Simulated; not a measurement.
# DyCr, r2SCAN: a self-consistent calculation at fixed positions

Program: an electronic-structure code (development build), plane waves with its own PAW datasets. The cell is a known structure type with other elements put in, at an estimated volume. It was generated, and needn't be a real material.

## Input

Lengths are in Å, energies in eV and positions fractional. Keys for the starting density, mixing and convergence are left out.

```yaml
crystal:
  lattice:
    - [3.404399, 0.0, 0.0]
    - [0.0, 3.404399, 0.0]
    - [0.0, 0.0, 3.404399]
  atoms:
    - { symbol: Dy, position: [0.0, 0.0, 0.0] }
    - { symbol: Cr, position: [0.5, 0.5, 0.5] }
kpoints:
  mp_grid: { grid: [5, 5, 5], shift: [0.5, 0.5, 0.5] }
magnetization:
  spin_polarized: false
scf:
  occupations: { method: fermi_dirac, width: 0.1245 }
  lower_state_search: standard
hamiltonian:
  pseudopotentials: { kind: paw }
  xc: r2scan
basis:
  ecutwfc: 500
```

## Result

- Free energy: -13994.1959 eV per cell, -6997.0980 eV per atom (its zero depends on the PAW datasets)
- Energy extrapolated to zero smearing: -13993.9745 eV per cell
- Valence electrons: 34
- k-points at the start of the run: 63 (the crystal's symmetry wasn't imposed)
- Spin: not polarised

Electrons near each atom are the smooth valence density's integral over a sphere (radii in Å: Dy 1.40, Cr 1.40). The spheres may overlap, only waves up to 11 Å⁻¹ are summed, and the values aren't ionic charges.

| Atom | Electrons |
|---|---|
| Dy 1 | 18.05 |
| Cr 2 | 13.18 |

Long-wave Fourier components of the smooth valence density, as its integral over the cell times exp(-iG·r), in electrons:

| h k l | d, Å | Re | Im |
|---|---|---|---|
| 0 0 1 | 3.404 | 3.57 | 0.00 |
| 0 1 0 | 3.404 | 3.57 | 0.00 |
| 1 0 0 | 3.404 | 3.57 | 0.00 |
| 0 1 1 | 2.407 | 18.3 | 0.00 |
| 0 1 -1 | 2.407 | 18.3 | 0.00 |
| 1 0 1 | 2.407 | 18.3 | 0.00 |
| 1 0 -1 | 2.407 | 18.3 | 0.00 |
| 1 1 0 | 2.407 | 18.3 | 0.00 |
| 1 -1 0 | 2.407 | 18.3 | 0.00 |
| 1 1 1 | 1.966 | 1.99 | 0.00 |
| 1 1 -1 | 1.966 | 1.99 | 0.00 |
| 1 -1 1 | 1.966 | 1.99 | 0.00 |
| 1 -1 -1 | 1.966 | 1.99 | 0.00 |
| 0 0 2 | 1.702 | 12.3 | 0.00 |

This state isn't known to be the ground state.
